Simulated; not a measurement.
# Er2B4, r2SCAN +U: a self-consistent calculation at fixed positions

Program: an electronic-structure code (development build), plane waves with its own PAW datasets. The cell matches entry 1510665 of the Crystallography Open Database, at 0.982 times its volume per atom.

## Input

Lengths are in Å, energies in eV and positions fractional. Keys for the starting density, mixing and convergence are left out.

```yaml
crystal:
  lattice:
    - [0.0, 5.646246, 0.0]
    - [-1.629933, 2.823123, 3.766735]
    - [1.629933, 2.823123, 3.766735]
  atoms:
    - { symbol: Er, position: [0.0, 0.0, 0.0], spin: 3.0 }
    - { symbol: Er, position: [0.5, 0.5, 0.5], spin: 3.0 }
    - { symbol: B, position: [0.08335, 0.25005, 0.24995] }
    - { symbol: B, position: [0.58335, 0.75005, 0.74995] }
    - { symbol: B, position: [0.41665, 0.25005, 0.24995] }
    - { symbol: B, position: [0.91665, 0.75005, 0.74995] }
kpoints:
  mp_grid: { grid: [4, 6, 6], shift: [0.5, 0.0, 0.0] }
magnetization:
  spin_polarized: true
  magnetic_field: 43.09
scf:
  occupations: { method: fermi_dirac, width: 0.0348 }
hamiltonian:
  pseudopotentials: { kind: paw }
  xc: r2scan
  hubbard:
    projectors: all-electron-ortho-atomic
    sites: [{ species: Er, l: f, u_eff: 2.07 }]
basis:
  ecutwfc: 500
```

## Result

- Free energy: -24829.4049 eV per cell, -4138.2341 eV per atom (its zero depends on the PAW datasets)
- Energy extrapolated to zero smearing: -24829.4013 eV per cell
- Valence electrons: 56
- k-points at the start of the run: 72 (the crystal's symmetry wasn't imposed)
- Spin: collinear
- Total spin moment of the cell: about 6.3 μB

Electrons near each atom are the smooth valence density's integral over a sphere (radii in Å: Er 1.40, B 1.15). The spheres may overlap, only waves up to 11 Å⁻¹ are summed, and the values aren't ionic charges. The spin moments are the program's own, from other spheres that don't overlap.

| Atom | Electrons | Spin moment, μB |
|---|---|---|
| Er 1 | 20.12 | 3.06 |
| Er 2 | 20.12 | 3.06 |
| B 3 | 3.04 | -0.01 |
| B 4 | 3.04 | -0.01 |
| B 5 | 3.04 | -0.01 |
| B 6 | 3.04 | -0.01 |

Long-wave Fourier components of the smooth valence density, as its integral over the cell times exp(-iG·r), in electrons:

| h k l | d, Å | Re | Im |
|---|---|---|---|
| 0 1 1 | 3.767 | 25.3 | 0.00 |
| 1 1 0 | 2.823 | 24.9 | 0.00 |
| 1 0 1 | 2.823 | 24.9 | 0.00 |
| 2 1 1 | 2.823 | 25.0 | 0.00 |
| 1 0 -1 | 2.259 | 24.5 | 0.00 |
| 1 1 2 | 2.259 | 24.5 | 0.00 |
| 1 2 1 | 2.259 | 24.5 | 0.00 |
| 1 -1 0 | 2.259 | 24.5 | 0.00 |
| 2 0 0 | 2.259 | 24.5 | 0.00 |
| 2 2 2 | 2.259 | 24.5 | 0.00 |
| 0 2 2 | 1.883 | 19.9 | 0.00 |
| 0 1 -1 | 1.630 | 15.5 | 0.00 |
| 3 2 1 | 1.630 | 15.5 | 0.00 |
| 3 1 2 | 1.630 | 15.5 | 0.00 |

This state isn't known to be the ground state. An open f shell has many self-consistent states, and a run often ends in a higher one.
